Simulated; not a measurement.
# Pr2O2Br2, PBE0: a self-consistent calculation at fixed positions

Program: an electronic-structure code (development build), plane waves with its own PAW datasets. The cell matches entry 2232654 of the Crystallography Open Database, at 1.002 times its volume per atom.

## Input

Lengths are in Å, energies in eV and positions fractional. Keys for the starting density, mixing and convergence are left out.

```yaml
crystal:
  lattice:
    - [4.07042, 0.0, 0.0]
    - [0.0, 4.07042, 0.0]
    - [0.0, 0.0, 7.472995]
  atoms:
    - { symbol: Pr, position: [0.25, 0.25, 0.15763], spin: 2.0 }
    - { symbol: Pr, position: [0.75, 0.75, 0.84237], spin: 2.0 }
    - { symbol: O, position: [0.75, 0.25, 0.0] }
    - { symbol: O, position: [0.25, 0.75, 0.0] }
    - { symbol: Br, position: [0.25, 0.25, 0.64087] }
    - { symbol: Br, position: [0.75, 0.75, 0.35913] }
kpoints:
  mp_grid: { grid: [5, 5, 3], shift: [0, 0, 0] }
magnetization:
  spin_polarized: true
scf:
  occupations: { method: fermi_dirac, width: 0.0451 }
hamiltonian:
  pseudopotentials: { kind: paw }
  xc: pbe0
basis:
  ecutwfc: 420
```

## Result

- Free energy: -20590.8882 eV per cell, -3431.8147 eV per atom (its zero depends on the PAW datasets)
- Energy extrapolated to zero smearing: -20590.8882 eV per cell
- Valence electrons: 52
- k-points at the start of the run: 12
- Spin: collinear
- Total spin moment of the cell: about 4.0 μB

Electrons near each atom are the smooth valence density's integral over a sphere (radii in Å: Pr 1.40, O 0.95, Br 1.40). The spheres may overlap, only waves up to 11 Å⁻¹ are summed, and the values aren't ionic charges. The spin moments are the program's own, from other spheres that don't overlap.

| Atom | Electrons | Spin moment, μB |
|---|---|---|
| Pr 1 | 10.37 | 1.91 |
| Pr 2 | 10.37 | 1.91 |
| O 3 | 5.76 | -0.02 |
| O 4 | 5.76 | -0.02 |
| Br 5 | 6.15 | -0.01 |
| Br 6 | 6.15 | -0.01 |

Long-wave Fourier components of the smooth valence density, as its integral over the cell times exp(-iG·r), in electrons:

| h k l | d, Å | Re | Im |
|---|---|---|---|
| 0 0 1 | 7.473 | 15.9 | 0.00 |
| 0 0 2 | 3.736 | 2.96 | 0.00 |
| 0 1 1 | 3.575 | -5.62 | 0.00 |
| 0 1 -1 | 3.575 | 5.62 | 0.00 |
| 1 0 1 | 3.575 | -5.62 | 0.00 |
| 1 0 -1 | 3.575 | 5.62 | 0.00 |
| 1 1 0 | 2.878 | -6.93 | 0.00 |
| 1 -1 0 | 2.878 | 6.93 | 0.00 |
| 0 1 2 | 2.753 | -13.8 | 0.00 |
| 0 1 -2 | 2.753 | 13.8 | 0.00 |
| 1 0 2 | 2.753 | -13.8 | 0.00 |
| 1 0 -2 | 2.753 | 13.8 | 0.00 |
| 1 1 1 | 2.686 | 6.15 | 0.00 |
| 1 1 -1 | 2.686 | 6.15 | 0.00 |

This state isn't known to be the ground state. A hybrid can settle in a wrong state on a partly filled d or f shell, so these values are doubtful.
